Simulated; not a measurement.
# Mo2Rh6, a composed functional: a self-consistent calculation at fixed positions

Program: an electronic-structure code (development build), plane waves with its own PAW datasets. The cell is a slab in vacuum. It was generated, and needn't be a real material.

## Input

Lengths are in Å, energies in eV and positions fractional. Keys for the starting density, mixing and convergence are left out.

```yaml
crystal:
  lattice:
    - [6.818908, 0.0, 0.0]
    - [-2.035522, 5.03769, 0.0]
    - [0.0, 0.0, 19.16588892]
  atoms:
    - { symbol: Mo, position: [0.802556, 0.416483, 0.46148971], spin: 2.0 }
    - { symbol: Mo, position: [0.419554, 0.694776, 0.4530789], spin: 2.0 }
    - { symbol: Rh, position: [0.596067, 0.033243, 0.55650374], spin: 1.0 }
    - { symbol: Rh, position: [0.387302, 0.18797, 0.44349626], spin: 1.0 }
    - { symbol: Rh, position: [0.567661, 0.558654, 0.54386074], spin: 1.0 }
    - { symbol: Rh, position: [0.122045, 0.219384, 0.49890783], spin: 1.0 }
    - { symbol: Rh, position: [0.832851, 0.947043, 0.4487874], spin: 1.0 }
    - { symbol: Rh, position: [0.114581, 0.76856, 0.52429816], spin: 1.0 }
kpoints:
  mp_grid: { grid: [3, 4, 1], shift: [0.0, 0.0, 0.0] }
magnetization:
  spin_polarized: true
scf:
  occupations: { method: gaussian, width: 0.0828 }
hamiltonian:
  pseudopotentials: { kind: paw }
  xc:
    exchange: { pbe: { weight: 1.0, kappa: 0.555, mu: 0.2184 } }
    correlation: { pbe: { weight: 1.0, beta: 0.054 } }
efield:
  axis: 3
  dipole_correction: true
basis:
  ecutwfc: 420
```

## Result

- Free energy: -48300.0139 eV per cell, -6037.5017 eV per atom (its zero depends on the PAW datasets)
- Energy extrapolated to zero smearing: -48299.9869 eV per cell
- Valence electrons: 130
- k-points at the start of the run: 7
- Spin: collinear, with every site's spin moment under 0.01 μB

Electrons near each atom are the smooth valence density's integral over a sphere (radii in Å: Mo 1.40, Rh 1.40). The spheres may overlap, only waves up to 11 Å⁻¹ are summed, and the values aren't ionic charges.

| Atom | Electrons |
|---|---|
| Mo 1 | 12.48 |
| Mo 2 | 12.71 |
| Rh 3 | 16.07 |
| Rh 4 | 16.52 |
| Rh 5 | 16.38 |
| Rh 6 | 16.78 |
| Rh 7 | 16.46 |
| Rh 8 | 16.15 |

Long-wave Fourier components of the smooth valence density, as its integral over the cell times exp(-iG·r), in electrons:

| h k l | d, Å | Re | Im |
|---|---|---|---|
| 0 0 1 | 19.166 | -123 | -5.58 |
| 0 0 2 | 9.583 | 105 | 9.89 |
| 0 0 3 | 6.389 | -79.3 | -12.1 |
| 1 0 0 | 6.322 | -14.5 | 3.20 |
| 1 0 1 | 6.004 | 11.2 | -4.98 |
| 1 0 -1 | 6.004 | 13.9 | 0.27 |
| 1 0 2 | 5.277 | -4.74 | 4.85 |
| 1 0 -2 | 5.277 | -9.40 | -4.82 |
| 0 1 0 | 5.038 | 10.7 | -1.39 |
| 1 -1 0 | 4.945 | 9.81 | 0.61 |
| 0 1 1 | 4.872 | -13.6 | -0.11 |
| 0 1 -1 | 4.872 | -5.57 | 2.60 |
| 0 0 4 | 4.792 | 50.5 | 12.1 |
| 1 -1 1 | 4.788 | -9.75 | -4.94 |

This state isn't known to be the ground state.
